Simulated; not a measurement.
# Sb2Rh2La2, PBE +U: a self-consistent calculation at fixed positions

Program: an electronic-structure code (development build), plane waves with its own PAW datasets. The cell is a known structure type with other elements put in, at an estimated volume. It was generated, and needn't be a real material.

## Input

Lengths are in Å, energies in eV and positions fractional. Keys for the starting density, mixing and convergence are left out.

```yaml
crystal:
  lattice:
    - [0.0, 4.321788, 0.0]
    - [4.321788, 0.0, 0.0]
    - [2.160894, 2.160894, -7.715636]
  atoms:
    - { symbol: Sb, position: [0.0, 0.0, 0.0] }
    - { symbol: Sb, position: [0.75, 0.25, 0.5] }
    - { symbol: Rh, position: [0.16511, 0.16511, 0.66978] }
    - { symbol: Rh, position: [0.91511, 0.41511, 0.16978] }
    - { symbol: La, position: [0.5808, 0.5808, 0.8384] }
    - { symbol: La, position: [0.3308, 0.8308, 0.3384] }
kpoints:
  mp_grid: { grid: [4, 4, 3], shift: [0.5, 0.5, 0.0] }
magnetization:
  spin_polarized: false
scf:
  occupations: { method: cold, width: 0.1076 }
  lower_state_search: "off"
hamiltonian:
  pseudopotentials: { kind: paw }
  xc: pbe
  hubbard:
    projectors: all-electron-ortho-atomic
    sites: [{ species: La, l: f, u_eff: 7.09 }]
basis:
  ecutwfc: 420
```

## Result

- Free energy: -38279.5655 eV per cell, -6379.9276 eV per atom (its zero depends on the PAW datasets)
- Energy extrapolated to zero smearing: -38279.5655 eV per cell
- Valence electrons: 86
- k-points at the start of the run: 16
- Spin: not polarised

Electrons near each atom are the smooth valence density's integral over a sphere (radii in Å: Sb 1.40, Rh 1.40, La 1.40). The spheres may overlap, only waves up to 11 Å⁻¹ are summed, and the values aren't ionic charges.

| Atom | Electrons |
|---|---|
| Sb 1 | 13.48 |
| Sb 2 | 13.48 |
| Rh 3 | 16.47 |
| Rh 4 | 16.47 |
| La 5 | 8.16 |
| La 6 | 8.16 |

Eigenvalues of the Hubbard occupation matrices (for one spin):

- La 5 4f: 0.00 0.00 0.00 0.01 0.01 0.01 0.01
- La 6 4f: 0.00 0.00 0.00 0.01 0.01 0.01 0.01

Long-wave Fourier components of the smooth valence density, as the integral over the cell of the density times exp(-iG·r), in electrons:

| h k l | d, Å | Re | Im |
|---|---|---|---|
| 0 1 0 | 4.162 | 4.04 | -21.0 |
| 0 1 1 | 4.162 | 4.05 | 21.0 |
| 1 0 0 | 4.162 | 21.0 | 4.04 |
| 1 0 1 | 4.162 | 21.0 | -4.05 |
| 0 0 2 | 3.858 | 2.62 | -11.5 |
| 0 1 2 | 3.309 | -6.52 | -2.03 |
| 0 1 -1 | 3.309 | -6.51 | 2.02 |
| 1 0 2 | 3.309 | 2.03 | -6.52 |
| 1 0 -1 | 3.309 | 2.02 | 6.51 |
| 1 1 0 | 2.841 | 10.8 | -24.0 |
| 1 1 2 | 2.841 | 10.8 | 24.0 |
| 1 -1 1 | 2.841 | 10.8 | 24.0 |
| 1 -1 -1 | 2.841 | 10.8 | -24.0 |
| 0 1 3 | 2.512 | 23.5 | 4.39 |

This state isn't known to be the ground state.
